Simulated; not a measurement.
# Cd2B2Tm, PBE: a self-consistent calculation at fixed positions

Program: an electronic-structure code (development build), plane waves with its own PAW datasets. The cell is a known structure type with other elements put in, then strained and with its atoms displaced. It was generated, and needn't be a real material.

## Input

Lengths are in Å, energies in eV and positions fractional. Keys for the starting density, mixing and convergence are left out.

```yaml
crystal:
  lattice:
    - [0.071526, 4.021901, -0.05429]
    - [3.788284, 0.071526, 0.044096]
    - [1.871173, 2.119023, -5.483221]
  atoms:
    - { symbol: Cd, position: [0.7681, 0.236912, 0.51026] }
    - { symbol: Cd, position: [0.237365, 0.740312, 0.506016] }
    - { symbol: B, position: [0.355946, 0.359375, 0.265384] }
    - { symbol: B, position: [0.624769, 0.635238, 0.74716] }
    - { symbol: Tm, position: [0.978669, 0.996651, 0.98993] }
kpoints:
  mp_grid: { grid: [5, 5, 4], shift: [0.0, 0.0, 0.0] }
magnetization:
  spin_polarized: false
scf:
  occupations: { method: fermi_dirac }
  lower_state_search: "off"
hamiltonian:
  pseudopotentials: { kind: paw }
  xc: pbe
basis:
  ecutwfc: 420
```

## Result

- Free energy: -29728.8369 eV per cell, -5945.7674 eV per atom (its zero depends on the PAW datasets)
- Energy extrapolated to zero smearing: -29728.6328 eV per cell
- Valence electrons: 69
- k-points at the start of the run: 51
- Spin: not polarised

Electrons near each atom are the smooth valence density's integral over a sphere (radii in Å: Cd 1.40, B 1.15, Tm 1.40). The spheres may overlap, only waves up to 11 Å⁻¹ are summed, and the values aren't ionic charges.

| Atom | Electrons |
|---|---|
| Cd 1 | 19.20 |
| Cd 2 | 19.19 |
| B 3 | 2.52 |
| B 4 | 2.54 |
| Tm 5 | 20.78 |

Long-wave Fourier components of the smooth valence density, as its integral over the cell times exp(-iG·r), in electrons:

| h k l | d, Å | Re | Im |
|---|---|---|---|
| 0 0 1 | 5.476 | -15.2 | 3.07 |
| 1 0 1 | 3.807 | 11.3 | 3.67 |
| 1 0 0 | 3.740 | 17.9 | 2.16 |
| 0 1 0 | 3.604 | 15.3 | 0.35 |
| 0 1 1 | 3.553 | 14.7 | 1.51 |
| 1 1 1 | 2.808 | -8.39 | 3.29 |
| 1 0 2 | 2.740 | 19.2 | 3.45 |
| 0 0 2 | 2.738 | 37.5 | -0.48 |
| 1 -1 0 | 2.706 | -7.84 | 3.97 |
| 1 0 -1 | 2.666 | 14.3 | 1.14 |
| 0 1 -1 | 2.659 | 15.8 | -0.60 |
| 0 1 2 | 2.598 | 15.4 | 2.03 |
| 1 1 2 | 2.501 | 36.7 | 2.80 |
| 1 1 0 | 2.497 | 36.8 | 3.39 |

This state isn't known to be the ground state.
